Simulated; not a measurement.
# Ni2F4, PBE +U: a self-consistent calculation at fixed positions

Program: an electronic-structure code (development build), plane waves with its own PAW datasets. The cell is a known structure type with other elements put in, at an estimated volume. It was generated, and needn't be a real material.

## Input

Lengths are in Å, energies in eV and positions fractional. Keys for the starting density, mixing and convergence are left out.

```yaml
crystal:
  lattice:
    - [4.73209692, 0.0, 0.0]
    - [0.0, 4.73209692, 0.0]
    - [0.0, 0.0, 3.11065184]
  atoms:
    - { symbol: Ni, position: [0.0, 0.0, 0.0], spin: 2.0 }
    - { symbol: Ni, position: [0.5, 0.5, 0.5], spin: 2.0 }
    - { symbol: F, position: [0.304, 0.304, 0.0] }
    - { symbol: F, position: [0.696, 0.696, 0.0] }
    - { symbol: F, position: [0.804, 0.196, 0.5] }
    - { symbol: F, position: [0.196, 0.804, 0.5] }
kpoints:
  mp_grid: { grid: [4, 4, 6], shift: [0.5, 0.5, 0.5] }
magnetization:
  spin_polarized: true
scf:
  occupations: { method: fermi_dirac, width: 0.02 }
  lower_state_search: full
hamiltonian:
  pseudopotentials: { kind: paw }
  xc: pbe
  hubbard:
    projectors: all-electron-ortho-atomic
    sites: [{ species: Ni, l: d, u_eff: 5.66 }]
basis:
  ecutwfc: 420
```

## Result

- Free energy: -14910.7012 eV per cell, -2485.1169 eV per atom (its zero depends on the PAW datasets)
- Energy extrapolated to zero smearing: -14910.7012 eV per cell
- Valence electrons: 64
- k-points at the start of the run: 48 (the crystal's symmetry wasn't imposed)
- Spin: collinear
- Total spin moment of the cell: about 0.0 μB

Electrons near each atom are the smooth valence density's integral over a sphere (radii in Å: Ni 1.38, F 0.96). The spheres may overlap, only waves up to 11 Å⁻¹ are summed, and the values aren't ionic charges. The spin moments are the program's own, from other spheres that don't overlap.

| Atom | Electrons | Spin moment, μB |
|---|---|---|
| Ni 1 | 17.44 | -1.75 |
| Ni 2 | 17.44 | 1.75 |
| F 3 | 6.74 | 0.03 |
| F 4 | 6.74 | 0.03 |
| F 5 | 6.74 | -0.03 |
| F 6 | 6.74 | -0.03 |

Long-wave Fourier components of the smooth valence density, as its integral over the cell times exp(-iG·r), in electrons:

| h k l | d, Å | Re | Im |
|---|---|---|---|
| 1 1 0 | 3.346 | 30.5 | 0.00 |
| 1 -1 0 | 3.346 | 30.5 | 0.00 |
| 0 1 1 | 2.599 | 18.2 | 0.00 |
| 0 1 -1 | 2.599 | 18.2 | 0.00 |
| 1 0 1 | 2.599 | 18.2 | 0.00 |
| 1 0 -1 | 2.599 | 18.2 | 0.00 |
| 0 2 0 | 2.366 | 9.11 | 0.00 |
| 2 0 0 | 2.366 | 9.11 | 0.00 |
| 1 1 1 | 2.278 | -16.1 | 0.00 |
| 1 1 -1 | 2.278 | -16.1 | 0.00 |
| 1 -1 1 | 2.278 | 16.1 | 0.00 |
| 1 -1 -1 | 2.278 | 16.1 | 0.00 |
| 1 2 0 | 2.116 | 10.0 | 0.00 |
| 1 -2 0 | 2.116 | -10.0 | 0.00 |

This state isn't known to be the ground state.
